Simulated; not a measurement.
# HSr3GaGe4, r2SCAN: a self-consistent calculation at fixed positions

Program: an electronic-structure code (development build), plane waves with its own PAW datasets. The system is an isolated atom, molecule or cluster in a periodic box.

## Input

Lengths are in Å, energies in eV and positions fractional. Keys for the starting density, mixing and convergence are left out.

```yaml
crystal:
  lattice:
    - [13.988682, 0.0, 0.0]
    - [0.0, 13.988682, 0.0]
    - [0.0, 0.0, 13.988682]
  atoms:
    - { symbol: H, position: [0.5, 0.5, 0.5] }
    - { symbol: Sr, position: [0.348069141, 0.412300247, 0.53348645] }
    - { symbol: Ga, position: [0.5, 0.5, 0.374380948] }
    - { symbol: Sr, position: [0.499984808, 0.675425818, 0.53348645] }
    - { symbol: Ge, position: [0.499969617, 0.324600494, 0.330773191] }
    - { symbol: Sr, position: [0.651900476, 0.412300247, 0.53348645] }
    - { symbol: Ge, position: [0.651885285, 0.587726065, 0.689684769] }
    - { symbol: Ge, position: [0.651885285, 0.587726065, 0.330773191] }
    - { symbol: Ge, position: [0.348053949, 0.587726065, 0.689684769] }
kpoints:
  mp_grid: { grid: [1, 1, 1], shift: [0.0, 0.0, 0.0] }
magnetization:
  spin_polarized: false
scf:
  occupations: { method: fermi_dirac, width: 0.0189 }
  lower_state_search: "off"
hamiltonian:
  pseudopotentials: { kind: paw }
  xc: r2scan
basis:
  ecutwfc: 500
```

## Result

- Free energy: -31672.9589 eV per cell, -3519.2177 eV per atom (its zero depends on the PAW datasets)
- Energy extrapolated to zero smearing: -31672.9262 eV per cell
- Valence electrons: 100
- k-points at the start of the run: 1
- Spin: not polarised

Electrons near each atom are the smooth valence density's integral over a sphere (radii in Å: H 0.66, Sr 1.40, Ga 1.40, Ge 1.40). The spheres may overlap, only waves up to 11 Å⁻¹ are summed, and the values aren't ionic charges.

| Atom | Electrons |
|---|---|
| H 1 | 0.68 |
| Sr 2 | 7.94 |
| Ga 3 | 12.09 |
| Sr 4 | 7.97 |
| Ge 5 | 12.54 |
| Sr 6 | 7.94 |
| Ge 7 | 12.46 |
| Ge 8 | 12.52 |
| Ge 9 | 12.48 |

Long-wave Fourier components of the smooth valence density, as its integral over the cell times exp(-iG·r), in electrons:

| h k l | d, Å | Re | Im |
|---|---|---|---|
| 0 0 1 | 13.989 | -60.7 | -1.66 |
| 0 1 0 | 13.989 | -75.7 | 8.24 |
| 1 0 0 | 13.989 | -71.9 | 11.3 |
| 0 1 1 | 9.892 | 28.2 | -2.94 |
| 0 1 -1 | 9.892 | 63.2 | -0.39 |
| 1 0 1 | 9.892 | 54.5 | 3.61 |
| 1 0 -1 | 9.892 | 35.1 | -14.4 |
| 1 1 0 | 9.892 | 46.9 | -12.0 |
| 1 -1 0 | 9.892 | 58.5 | -6.80 |
| 1 1 1 | 8.076 | -23.1 | 5.93 |
| 1 1 -1 | 8.076 | -36.8 | 5.77 |
| 1 -1 1 | 8.076 | -58.5 | -6.70 |
| 1 -1 -1 | 8.076 | -12.5 | 12.9 |
| 0 0 2 | 6.994 | -9.66 | 6.27 |

This state isn't known to be the ground state.
